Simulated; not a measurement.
# Eu2Se8K2P2, r2SCAN: a self-consistent calculation at fixed positions

Program: an electronic-structure code (development build), plane waves with its own PAW datasets. The cell is a slab in vacuum. It was generated, and needn't be a real material.

## Input

Lengths are in Å, energies in eV and positions fractional. Keys for the starting density, mixing and convergence are left out.

```yaml
crystal:
  lattice:
    - [9.82864, 0.0, 0.0]
    - [1.514359, 8.964803, 0.0]
    - [0.0, 0.0, 17.202774]
  atoms:
    - { symbol: Eu, position: [0.888478, 0.457342, 0.218443] }
    - { symbol: Eu, position: [0.362508, 0.35033, 0.228423] }
    - { symbol: Se, position: [0.176752, 0.83177, 0.040858] }
    - { symbol: Se, position: [0.534803, 0.105632, 0.127914] }
    - { symbol: Se, position: [0.160094, 0.423183, 0.052104] }
    - { symbol: Se, position: [0.553999, 0.50225, 0.118298] }
    - { symbol: Se, position: [0.858173, 0.224464, 0.085266] }
    - { symbol: Se, position: [0.131036, 0.645098, 0.227747] }
    - { symbol: Se, position: [0.857416, 0.706648, 0.085457] }
    - { symbol: Se, position: [0.134862, 0.1551, 0.220538] }
    - { symbol: K, position: [0.872749, 0.96287, 0.232781] }
    - { symbol: K, position: [0.393359, 0.834739, 0.216852] }
    - { symbol: P, position: [0.078176, 0.646932, 0.101451] }
    - { symbol: P, position: [0.631789, 0.270601, 0.072676] }
kpoints:
  mp_grid: { grid: [2, 2, 1], shift: [0.5, 0.5, 0.0] }
magnetization:
  spin_polarized: false
scf:
  occupations: { method: fermi_dirac }
  lower_state_search: standard
hamiltonian:
  pseudopotentials: { kind: paw }
  xc: r2scan
basis:
  ecutwfc: 500
```

## Result

- Free energy: -65982.1336 eV per cell, -4713.0095 eV per atom (its zero depends on the PAW datasets)
- Energy extrapolated to zero smearing: -65981.9204 eV per cell
- Valence electrons: 190
- k-points at the start of the run: 2
- Spin: not polarised

Electrons near each atom are the smooth valence density's integral over a sphere (radii in Å: Eu 1.40, Se 1.40, K 1.40, P 1.39). The spheres may overlap, only waves up to 11 Å⁻¹ are summed, and the values aren't ionic charges.

| Atom | Electrons |
|---|---|
| Eu 1 | 14.60 |
| Eu 2 | 14.61 |
| Se 3 | 14.88 |
| Se 4 | 15.17 |
| Se 5 | 14.96 |
| Se 6 | 15.02 |
| Se 7 | 15.04 |
| Se 8 | 15.15 |
| Se 9 | 15.09 |
| Se 10 | 14.88 |
| K 11 | 7.79 |
| K 12 | 7.79 |
| P 13 | 4.98 |
| P 14 | 4.82 |

Long-wave Fourier components of the smooth valence density, as the integral over the cell of the density times exp(-iG·r), in electrons:

| h k l | d, Å | Re | Im |
|---|---|---|---|
| 0 0 1 | 17.203 | 102 | -133 |
| 1 0 0 | 9.691 | 27.8 | -17.3 |
| 0 1 0 | 8.965 | -26.7 | -12.7 |
| 0 0 2 | 8.601 | -28.6 | -107 |
| 1 0 1 | 8.444 | 0.63 | -17.4 |
| 1 0 -1 | 8.444 | 26.7 | 14.8 |
| 0 1 1 | 7.950 | -28.2 | 15.8 |
| 0 1 -1 | 7.950 | -0.83 | -21.8 |
| 1 1 0 | 7.206 | 0.47 | 19.1 |
| 1 1 1 | 6.647 | 16.9 | 17.2 |
| 1 1 -1 | 6.647 | -5.09 | 7.53 |
| 1 0 2 | 6.433 | 7.48 | 9.20 |
| 1 0 -2 | 6.433 | -8.08 | 16.7 |
| 0 1 2 | 6.207 | -6.21 | 27.2 |

This state isn't known to be the ground state. Spin polarisation was switched off, and a magnetic state may lie much lower.
